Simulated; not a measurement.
# MnBr, a composed functional: a self-consistent calculation at fixed positions

Program: an electronic-structure code (development build), plane waves with its own PAW datasets. The cell is a known structure type with other elements put in, then strained and with its atoms displaced. It was generated, and needn't be a real material.

## Input

Lengths are in Å, energies in eV and positions fractional. Keys for the starting density, mixing and convergence are left out.

```yaml
crystal:
  lattice:
    - [-0.009009, 2.887902, 2.85179]
    - [2.806526, 0.012343, 2.830438]
    - [2.82873, 2.888754, -0.009861]
  atoms:
    - { symbol: Mn, position: [0.895125, 0.095424, 0.876335] }
    - { symbol: Br, position: [0.437135, 0.547051, 0.466776] }
kpoints:
  mp_grid: { grid: [3, 3, 3], shift: [0, 0, 0] }
magnetization:
  spin_polarized: false
scf:
  occupations: { method: methfessel_paxton, width: 0.0116 }
hamiltonian:
  pseudopotentials: { kind: paw }
  xc: { preset: r2scan0, exx: 0.08 }
basis:
  ecutwfc: 500
```

## Result

The hybrid ran on the mesh above. Its free energy and density were then corrected to a 5×6×5 mesh, by adding the change that an r2SCAN run showed between the two meshes.

- Free energy: -6693.2784 eV per cell, -3346.6392 eV per atom (its zero depends on the PAW datasets)
- Valence electrons: 22
- k-points at the start of the run: 14
- Spin: not polarised

Electrons near each atom are the smooth valence density's integral over a sphere (radii in Å: Mn 1.40, Br 1.40). The spheres may overlap, only waves up to 11 Å⁻¹ are summed, and the values aren't ionic charges.

| Atom | Electrons |
|---|---|
| Mn 1 | 14.02 |
| Br 2 | 6.15 |

Long-wave Fourier components of the smooth valence density, as its integral over the cell times exp(-iG·r), in electrons:

| h k l | d, Å | Re | Im |
|---|---|---|---|
| 0 0 1 | 3.304 | 4.54 | 7.12 |
| 1 0 0 | 3.302 | 5.64 | 5.52 |
| 1 1 1 | 3.288 | 4.16 | 7.24 |
| 0 1 0 | 3.269 | 5.91 | -5.29 |
| 1 0 1 | 2.882 | 3.46 | 11.6 |
| 1 1 0 | 2.846 | 12.6 | 0.85 |
| 0 1 1 | 2.822 | 12.4 | 1.58 |
| 2 1 1 | 2.029 | 1.19 | 8.36 |
| 1 1 2 | 2.021 | 0.33 | 8.17 |
| 0 1 -1 | 2.021 | 2.18 | -8.05 |
| 1 0 -1 | 2.015 | 8.51 | -0.78 |
| 1 -1 0 | 2.012 | 2.98 | 7.91 |
| 1 2 1 | 1.993 | 8.23 | 1.82 |
| 2 1 2 | 1.735 | -4.29 | 4.84 |

This state isn't known to be the ground state.
